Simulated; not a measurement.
# S6P2Tl2, a composed functional: a self-consistent calculation at fixed positions

Program: an electronic-structure code (development build), plane waves with its own PAW datasets. The cell is a slab in vacuum. It was generated, and needn't be a real material.

## Input

Lengths are in Å, energies in eV and positions fractional. Keys for the starting density, mixing and convergence are left out.

```yaml
crystal:
  lattice:
    - [6.655049, 0.0, 0.0]
    - [3.602402, 5.810048, 0.0]
    - [0.0, 0.0, 17.742785]
  atoms:
    - { symbol: S, position: [0.257508, 0.368354, 0.101274] }
    - { symbol: S, position: [0.638869, 0.166037, 0.222624] }
    - { symbol: P, position: [0.634823, 0.167441, 0.107251] }
    - { symbol: P, position: [0.262014, 0.355257, 0.213709] }
    - { symbol: Tl, position: [0.670879, 0.649803, 0.235737] }
    - { symbol: Tl, position: [0.238903, 0.87277, 0.08603] }
    - { symbol: S, position: [0.747369, 0.360539, 0.068147] }
    - { symbol: S, position: [0.7618, 0.866912, 0.066525] }
    - { symbol: S, position: [0.138897, 0.165038, 0.252576] }
    - { symbol: S, position: [0.148562, 0.653103, 0.249225] }
kpoints:
  mp_grid: { grid: [3, 3, 1], shift: [0.5, 0.5, 0.0] }
magnetization:
  spin_polarized: false
scf:
  occupations: { method: fermi_dirac, width: 0.0119 }
  lower_state_search: "off"
hamiltonian:
  pseudopotentials: { kind: paw }
  xc:
    exchange: { pbe: { weight: 1.0, kappa: 0.87, mu: 0.1259 } }
    correlation: pbesol
basis:
  ecutwfc: 420
```

## Result

- Free energy: -29398.8653 eV per cell, -2939.8865 eV per atom (its zero depends on the PAW datasets)
- Energy extrapolated to zero smearing: -29398.8653 eV per cell
- Valence electrons: 72
- k-points at the start of the run: 5
- Spin: not polarised

Electrons near each atom are the smooth valence density's integral over a sphere (radii in Å: S 1.32, P 1.39, Tl 1.40). The spheres may overlap, only waves up to 11 Å⁻¹ are summed, and the values aren't ionic charges.

| Atom | Electrons |
|---|---|
| S 1 | 5.63 |
| S 2 | 5.57 |
| P 3 | 5.92 |
| P 4 | 6.02 |
| Tl 5 | 11.13 |
| Tl 6 | 11.12 |
| S 7 | 5.46 |
| S 8 | 5.52 |
| S 9 | 5.42 |
| S 10 | 5.59 |

Long-wave Fourier components of the smooth valence density, as its integral over the cell times exp(-iG·r), in electrons:

| h k l | d, Å | Re | Im |
|---|---|---|---|
| 0 0 1 | 17.743 | 33.2 | -52.7 |
| 0 0 2 | 8.871 | -16.3 | -33.9 |
| 0 0 3 | 5.914 | -8.35 | -0.77 |
| 1 1 0 | 5.891 | 0.64 | -2.12 |
| 0 1 0 | 5.810 | -0.27 | 2.11 |
| 1 0 0 | 5.656 | -3.99 | -1.19 |
| 1 1 1 | 5.591 | 2.89 | 3.02 |
| 1 1 -1 | 5.591 | 6.79 | -2.00 |
| 0 1 1 | 5.521 | 5.86 | 3.90 |
| 0 1 -1 | 5.521 | 3.26 | -2.63 |
| 1 0 1 | 5.389 | -3.10 | 2.21 |
| 1 0 -1 | 5.389 | -1.34 | -4.53 |
| 1 1 2 | 4.908 | 9.73 | -2.01 |
| 1 1 -2 | 4.908 | 6.71 | 5.79 |

This state isn't known to be the ground state.
